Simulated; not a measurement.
# H2Y2C, PBE: a self-consistent calculation at fixed positions

Program: an electronic-structure code (development build), plane waves with its own PAW datasets. The cell is a slab in vacuum. It was generated, and needn't be a real material.

## Input

Lengths are in Å, energies in eV and positions fractional. Keys for the starting density, mixing and convergence are left out.

```yaml
crystal:
  lattice:
    - [5.924587, 0.0, 0.0]
    - [-0.007013, 6.220154, 0.0]
    - [0.0, 0.0, 17.18313776]
  atoms:
    - { symbol: H, position: [0.619416, 0.593955, 0.505329] }
    - { symbol: H, position: [0.385625, 0.933023, 0.50442446] }
    - { symbol: "Y", position: [0.223108, 0.581927, 0.50396742] }
    - { symbol: "Y", position: [0.795491, 0.941975, 0.494671] }
    - { symbol: C, position: [0.999316, 0.233948, 0.50442234] }
kpoints:
  mp_grid: { grid: [3, 3, 1], shift: [0.5, 0.5, 0.0] }
magnetization:
  spin_polarized: false
scf:
  occupations: { method: fermi_dirac, width: 0.11 }
  lower_state_search: "off"
hamiltonian:
  pseudopotentials: { kind: paw }
  xc: pbe
efield:
  axis: 3
  dipole_correction: true
basis:
  ecutwfc: 420
```

## Result

- Free energy: -7973.1662 eV per cell, -1594.6332 eV per atom (its zero depends on the PAW datasets)
- Energy extrapolated to zero smearing: -7973.0427 eV per cell
- Valence electrons: 28
- k-points at the start of the run: 5
- Spin: not polarised

Electrons near each atom are the smooth valence density's integral over a sphere (radii in Å: H 0.66, Y 1.40, C 1.06). The spheres may overlap, only waves up to 11 Å⁻¹ are summed, and the values aren't ionic charges.

| Atom | Electrons |
|---|---|
| H 1 | 0.60 |
| H 2 | 0.59 |
| Y 3 | 8.70 |
| Y 4 | 8.91 |
| C 5 | 3.37 |

Long-wave Fourier components of the smooth valence density, as its integral over the cell times exp(-iG·r), in electrons:

| h k l | d, Å | Re | Im |
|---|---|---|---|
| 0 0 1 | 17.183 | -27.3 | 0.10 |
| 0 0 2 | 8.592 | 25.4 | -0.19 |
| 0 1 0 | 6.220 | 1.06 | 4.41 |
| 1 0 0 | 5.925 | 6.29 | -0.15 |
| 0 1 1 | 5.849 | -0.95 | -4.76 |
| 0 1 -1 | 5.849 | -1.12 | -3.95 |
| 0 0 3 | 5.728 | -22.8 | 0.27 |
| 1 0 1 | 5.601 | -5.67 | 0.13 |
| 1 0 -1 | 5.601 | -6.54 | 0.15 |
| 0 1 2 | 5.038 | 0.81 | 4.98 |
| 0 1 -2 | 5.038 | 1.13 | 3.43 |
| 1 0 2 | 4.877 | 4.76 | -0.11 |
| 1 0 -2 | 4.877 | 6.42 | -0.14 |
| 0 0 4 | 4.296 | 19.8 | -0.32 |

This state isn't known to be the ground state.
